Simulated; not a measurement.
# MnBi2Sb4, a composed functional: a self-consistent calculation at fixed positions

Program: an electronic-structure code (development build), plane waves with its own PAW datasets. The cell is a known structure type with other elements put in, at an estimated volume. It was generated, and needn't be a real material.

## Input

Lengths are in Å, energies in eV and positions fractional. Keys for the starting density, mixing and convergence are left out.

```yaml
crystal:
  lattice:
    - [2.109222, 3.653275, 0.0]
    - [-2.109222, 3.653275, 0.0]
    - [0.0, -2.435517, 13.274095]
  atoms:
    - { symbol: Mn, position: [0.0, 0.0, 0.0] }
    - { symbol: Bi, position: [0.4249, 0.4249, 0.2747] }
    - { symbol: Bi, position: [0.5751, 0.5751, 0.7253] }
    - { symbol: Sb, position: [0.1333, 0.1333, 0.3999] }
    - { symbol: Sb, position: [0.8667, 0.8667, 0.6001] }
    - { symbol: Sb, position: [0.2944, 0.2944, 0.8832] }
    - { symbol: Sb, position: [0.7056, 0.7056, 0.1168] }
kpoints:
  mp_grid: { grid: [5, 5, 2], shift: [0.5, 0.5, 0.5] }
magnetization:
  spin_polarized: false
scf:
  occupations: { method: fermi_dirac }
  lower_state_search: "off"
hamiltonian:
  pseudopotentials: { kind: paw }
  xc: { exchange: r2scan, correlation: pbe }
basis:
  ecutwfc: 500
```

## Result

- Free energy: -54712.9849 eV per cell, -7816.1407 eV per atom (its zero depends on the PAW datasets)
- Energy extrapolated to zero smearing: -54712.8629 eV per cell
- Valence electrons: 105
- k-points at the start of the run: 15
- Spin: not polarised

Electrons near each atom are the smooth valence density's integral over a sphere (radii in Å: Mn 1.40, Bi 1.40, Sb 1.40). The spheres may overlap, only waves up to 11 Å⁻¹ are summed, and the values aren't ionic charges.

| Atom | Electrons |
|---|---|
| Mn 1 | 14.05 |
| Bi 2 | 12.83 |
| Bi 3 | 12.83 |
| Sb 4 | 13.03 |
| Sb 5 | 13.03 |
| Sb 6 | 13.01 |
| Sb 7 | 13.01 |

Long-wave Fourier components of the smooth valence density, as its integral over the cell times exp(-iG·r), in electrons:

| h k l | d, Å | Re | Im |
|---|---|---|---|
| 0 0 1 | 13.274 | 8.31 | 0.00 |
| 0 0 2 | 6.637 | 0.17 | 0.00 |
| 0 0 3 | 4.425 | 15.7 | 0.00 |
| 1 1 -1 | 3.638 | 2.74 | 0.00 |
| 0 1 0 | 3.638 | 2.75 | 0.00 |
| 1 0 0 | 3.638 | 2.75 | 0.00 |
| 0 1 -1 | 3.593 | 3.14 | 0.00 |
| 1 1 0 | 3.593 | 3.15 | 0.00 |
| 1 0 -1 | 3.593 | 3.14 | 0.00 |
| 1 1 -2 | 3.430 | -5.03 | 0.00 |
| 0 1 1 | 3.430 | -5.01 | 0.00 |
| 1 0 1 | 3.430 | -5.01 | 0.00 |
| 1 1 1 | 3.321 | -5.13 | 0.00 |
| 0 1 -2 | 3.321 | -5.13 | 0.00 |

This state isn't known to be the ground state.
